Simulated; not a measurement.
# Hg6S4Cl4, PBE: a self-consistent calculation at fixed positions

Program: an electronic-structure code (development build), plane waves with its own PAW datasets. The cell is strained, with displaced atoms. It was generated, and needn't be a real material.

## Input

Lengths are in Å, energies in eV and positions fractional. Keys for the starting density, mixing and convergence are left out.

```yaml
crystal:
  lattice:
    - [-4.473901, 4.476319, 4.475254]
    - [4.476011, -4.473749, 4.474795]
    - [4.473314, 4.473162, -4.472685]
  atoms:
    - { symbol: Hg, position: [0.234906, 0.594054, 0.333293] }
    - { symbol: Hg, position: [0.739359, 0.916414, 0.183027] }
    - { symbol: Hg, position: [0.26789, 0.244108, 0.540596] }
    - { symbol: Hg, position: [0.203827, 0.782161, 0.963169] }
    - { symbol: Hg, position: [0.542029, 0.324867, 0.244805] }
    - { symbol: Hg, position: [0.917244, 0.192666, 0.758913] }
    - { symbol: S, position: [0.575992, 0.544331, 0.537123] }
    - { symbol: S, position: [0.491131, 0.97517, 0.97065] }
    - { symbol: S, position: [0.955937, 0.50603, 0.998929] }
    - { symbol: S, position: [0.993777, 0.973665, 0.486332] }
    - { symbol: Cl, position: [0.035194, 0.014317, 0.012467] }
    - { symbol: Cl, position: [0.478381, 0.996693, 0.45368] }
    - { symbol: Cl, position: [0.507352, 0.528855, 0.025485] }
    - { symbol: Cl, position: [0.988987, 0.487729, 0.480338] }
kpoints:
  mp_grid: { grid: [3, 3, 3], shift: [0.5, 0.5, 0.5] }
magnetization:
  spin_polarized: false
scf:
  occupations: { method: fermi_dirac }
  lower_state_search: "off"
hamiltonian:
  pseudopotentials: { kind: paw }
  xc: pbe
basis:
  ecutwfc: 420
```

## Result

- Free energy: -90810.2722 eV per cell, -6486.4480 eV per atom (its zero depends on the PAW datasets)
- Energy extrapolated to zero smearing: -90810.2722 eV per cell
- Valence electrons: 172
- k-points at the start of the run: 14
- Spin: not polarised

Electrons near each atom are the smooth valence density's integral over a sphere (radii in Å: Hg 1.40, S 1.32, Cl 1.28). The spheres may overlap, only waves up to 11 Å⁻¹ are summed, and the values aren't ionic charges.

| Atom | Electrons |
|---|---|
| Hg 1 | 18.50 |
| Hg 2 | 18.74 |
| Hg 3 | 18.59 |
| Hg 4 | 18.73 |
| Hg 5 | 18.68 |
| Hg 6 | 18.52 |
| S 7 | 5.32 |
| S 8 | 5.51 |
| S 9 | 5.33 |
| S 10 | 5.52 |
| Cl 11 | 6.20 |
| Cl 12 | 6.18 |
| Cl 13 | 6.23 |
| Cl 14 | 6.19 |

Long-wave Fourier components of the smooth valence density, as its integral over the cell times exp(-iG·r), in electrons:

| h k l | d, Å | Re | Im |
|---|---|---|---|
| 1 0 0 | 6.330 | 2.05 | -19.0 |
| 0 1 0 | 6.330 | 3.11 | -10.6 |
| 1 -1 0 | 6.329 | -0.66 | 15.4 |
| 0 0 1 | 6.328 | 0.31 | -25.2 |
| 1 0 -1 | 6.327 | 0.44 | -16.7 |
| 0 1 -1 | 6.327 | -1.09 | 18.1 |
| 1 1 -1 | 4.475 | -16.3 | -5.92 |
| 1 -1 1 | 4.475 | -21.8 | -5.99 |
| 1 -1 -1 | 4.475 | -11.5 | -1.94 |
| 1 1 0 | 3.655 | 18.3 | 21.4 |
| 1 0 1 | 3.655 | 7.45 | 38.4 |
| 0 1 1 | 3.654 | 27.5 | 35.6 |
| 2 -1 0 | 3.654 | -23.9 | 36.0 |
| 1 -2 0 | 3.654 | 16.1 | 39.1 |

This state isn't known to be the ground state.
